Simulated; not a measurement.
# S2FeNi, a composed functional: a self-consistent calculation at fixed positions

Program: an electronic-structure code (development build), plane waves with its own PAW datasets. The cell is a known structure type with other elements put in, at an estimated volume. It was generated, and needn't be a real material.

## Input

Lengths are in Å, energies in eV and positions fractional. Keys for the starting density, mixing and convergence are left out.

```yaml
crystal:
  lattice:
    - [1.70329636, 2.95019464, 0.0]
    - [-1.70329636, 2.95019464, 0.0]
    - [-1.70329636, 0.98339458, 6.13615789]
  atoms:
    - { symbol: S, position: [0.26, 0.48, 0.78] }
    - { symbol: Fe, position: [0.86, 0.28, 0.58] }
    - { symbol: S, position: [0.13, 0.74, 0.39] }
    - { symbol: Ni, position: [0.0, 0.0, 0.0] }
kpoints:
  mp_grid: { grid: [6, 6, 3], shift: [0.0, 0.5, 0.5] }
magnetization:
  spin_polarized: false
scf:
  occupations: { method: fermi_dirac }
  lower_state_search: "off"
hamiltonian:
  pseudopotentials: { kind: paw }
  xc: { exchange: rpw86, correlation: lda }
basis:
  ecutwfc: 420
```

## Result

- Free energy: -12296.9863 eV per cell, -3074.2466 eV per atom (its zero depends on the PAW datasets)
- Energy extrapolated to zero smearing: -12296.9137 eV per cell
- Valence electrons: 46
- k-points at the start of the run: 33
- Spin: not polarised

Electrons near each atom are the smooth valence density's integral over a sphere (radii in Å: S 1.32, Fe 1.40, Ni 1.38). The spheres may overlap, only waves up to 11 Å⁻¹ are summed, and the values aren't ionic charges.

| Atom | Electrons |
|---|---|
| S 1 | 5.68 |
| Fe 2 | 16.23 |
| S 3 | 5.57 |
| Ni 4 | 17.52 |

Long-wave Fourier components of the smooth valence density, as its integral over the cell times exp(-iG·r), in electrons:

| h k l | d, Å | Re | Im |
|---|---|---|---|
| 0 0 1 | 6.136 | 1.03 | 8.67 |
| 0 0 2 | 3.068 | 18.0 | -6.10 |
| 0 1 1 | 2.913 | 22.2 | 4.41 |
| 1 0 0 | 2.913 | 22.2 | 4.40 |
| 1 1 0 | 2.913 | 22.2 | -4.40 |
| 0 1 0 | 2.809 | 8.66 | -8.85 |
| 1 0 -1 | 2.809 | 8.66 | -8.85 |
| 1 1 1 | 2.809 | 8.66 | 8.85 |
| 0 1 2 | 2.484 | 2.82 | -3.97 |
| 1 1 -1 | 2.484 | 2.82 | 3.97 |
| 1 0 1 | 2.484 | 2.82 | -3.97 |
| 0 1 -1 | 2.302 | 7.47 | 9.30 |
| 1 0 -2 | 2.302 | 7.47 | 9.30 |
| 1 1 2 | 2.302 | 7.47 | -9.30 |

This state isn't known to be the ground state.
